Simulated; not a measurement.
# Eu2Mg2F8, PBE: a self-consistent calculation at fixed positions

Program: an electronic-structure code (development build), plane waves with its own PAW datasets. The cell is a known structure type with other elements put in, then strained and with its atoms displaced. It was generated, and needn't be a real material.

## Input

Lengths are in Å, energies in eV and positions fractional. Keys for the starting density, mixing and convergence are left out.

```yaml
crystal:
  lattice:
    - [3.801644, -0.035352, -0.00599]
    - [1.965869, -7.184407, 0.028353]
    - [0.008578, 0.024398, -5.61073]
  atoms:
    - { symbol: Eu, position: [0.341929, 0.295474, 0.959065] }
    - { symbol: Eu, position: [0.636445, 0.709692, 0.450043] }
    - { symbol: Mg, position: [0.896751, 0.136858, 0.389877] }
    - { symbol: Mg, position: [0.116363, 0.816336, 0.880051] }
    - { symbol: F, position: [0.889089, 0.329997, 0.691429] }
    - { symbol: F, position: [0.133191, 0.709467, 0.172455] }
    - { symbol: F, position: [0.095117, 0.914587, 0.590565] }
    - { symbol: F, position: [0.951699, 0.059979, 0.078361] }
    - { symbol: F, position: [0.834885, 0.418201, 0.178933] }
    - { symbol: F, position: [0.219634, 0.606967, 0.686949] }
    - { symbol: F, position: [0.419753, 0.172061, 0.376574] }
    - { symbol: F, position: [0.608373, 0.850122, 0.88428] }
kpoints:
  mp_grid: { grid: [5, 3, 3], shift: [0.0, 0.5, 0.5] }
magnetization:
  spin_polarized: false
scf:
  occupations: { method: fermi_dirac }
  lower_state_search: "off"
hamiltonian:
  pseudopotentials: { kind: paw }
  xc: pbe
basis:
  ecutwfc: 420
```

## Result

- Free energy: -27852.1550 eV per cell, -2321.0129 eV per atom (its zero depends on the PAW datasets)
- Energy extrapolated to zero smearing: -27851.3246 eV per cell
- Valence electrons: 110
- k-points at the start of the run: 23
- Spin: not polarised

Electrons near each atom are the smooth valence density's integral over a sphere (radii in Å: Eu 1.40, Mg 1.40, F 0.96). The spheres may overlap, only waves up to 11 Å⁻¹ are summed, and the values aren't ionic charges.

| Atom | Electrons |
|---|---|
| Eu 1 | 14.87 |
| Eu 2 | 14.86 |
| Mg 3 | 10.28 |
| Mg 4 | 11.10 |
| F 5 | 6.73 |
| F 6 | 6.78 |
| F 7 | 6.83 |
| F 8 | 6.79 |
| F 9 | 6.73 |
| F 10 | 6.79 |
| F 11 | 6.79 |
| F 12 | 6.78 |

Long-wave Fourier components of the smooth valence density, as its integral over the cell times exp(-iG·r), in electrons:

| h k l | d, Å | Re | Im |
|---|---|---|---|
| 0 1 0 | 7.166 | 4.73 | 3.54 |
| 0 0 1 | 5.611 | 1.43 | 0.33 |
| 0 1 -1 | 4.436 | 7.27 | -6.60 |
| 0 1 1 | 4.399 | -9.13 | -9.64 |
| 1 1 0 | 3.691 | 8.90 | 0.21 |
| 1 0 0 | 3.658 | 11.8 | -3.43 |
| 0 2 0 | 3.583 | -27.5 | 2.10 |
| 1 1 1 | 3.085 | -6.62 | 16.0 |
| 1 1 -1 | 3.082 | 2.76 | 14.1 |
| 1 0 1 | 3.071 | 13.7 | -12.1 |
| 1 0 -1 | 3.057 | -8.56 | -12.6 |
| 0 2 -1 | 3.032 | 19.0 | 21.4 |
| 0 2 1 | 3.008 | -20.3 | 18.4 |
| 1 2 0 | 3.001 | 11.7 | 8.07 |

This state isn't known to be the ground state.
